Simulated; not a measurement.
# SnNbIr, PBE: a self-consistent calculation at fixed positions

Program: an electronic-structure code (development build), plane waves with its own PAW datasets. The cell is a known structure type with other elements put in, at an estimated volume. It was generated, and needn't be a real material.

## Input

Lengths are in Å, energies in eV and positions fractional. Keys for the starting density, mixing and convergence are left out.

```yaml
crystal:
  lattice:
    - [0.0, 3.122541, 3.122541]
    - [3.122541, 0.0, 3.122541]
    - [3.122541, 3.122541, 0.0]
  atoms:
    - { symbol: Sn, position: [0.25, 0.25, 0.25] }
    - { symbol: Nb, position: [0.0, 0.0, 0.0] }
    - { symbol: Ir, position: [0.5, 0.5, 0.5] }
kpoints:
  mp_grid: { grid: [5, 5, 5], shift: [0.0, 0.0, 0.0] }
magnetization:
  spin_polarized: false
scf:
  occupations: { method: fermi_dirac }
  lower_state_search: "off"
hamiltonian:
  pseudopotentials: { kind: paw }
  xc: pbe
basis:
  ecutwfc: 420
```

## Result

- Free energy: -22510.3610 eV per cell, -7503.4537 eV per atom (its zero depends on the PAW datasets)
- Energy extrapolated to zero smearing: -22510.3008 eV per cell
- Valence electrons: 44
- k-points at the start of the run: 10
- Spin: not polarised

Electrons near each atom are the smooth valence density's integral over a sphere (radii in Å: Sn 1.40, Nb 1.40, Ir 1.40). The spheres may overlap, only waves up to 11 Å⁻¹ are summed, and the values aren't ionic charges.

| Atom | Electrons |
|---|---|
| Sn 1 | 12.80 |
| Nb 2 | 11.24 |
| Ir 3 | 15.91 |

Long-wave Fourier components of the smooth valence density, as its integral over the cell times exp(-iG·r), in electrons:

| h k l | d, Å | Re | Im |
|---|---|---|---|
| 0 1 0 | 3.606 | -3.61 | -9.35 |
| 1 0 0 | 3.606 | -3.61 | -9.35 |
| 0 0 1 | 3.606 | -3.61 | -9.35 |
| 1 1 1 | 3.606 | -3.61 | 9.35 |
| 0 1 1 | 3.123 | 8.87 | 0.00 |
| 1 0 1 | 3.123 | 8.87 | 0.00 |
| 1 1 0 | 3.123 | 8.87 | 0.00 |
| 0 1 -1 | 2.208 | 17.1 | 0.00 |
| 1 0 -1 | 2.208 | 17.1 | 0.00 |
| 1 1 2 | 2.208 | 17.1 | 0.00 |
| 1 2 1 | 2.208 | 17.1 | 0.00 |
| 1 -1 0 | 2.208 | 17.1 | 0.00 |
| 2 1 1 | 2.208 | 17.1 | 0.00 |
| 0 2 1 | 1.883 | -1.70 | 4.71 |

This state isn't known to be the ground state.
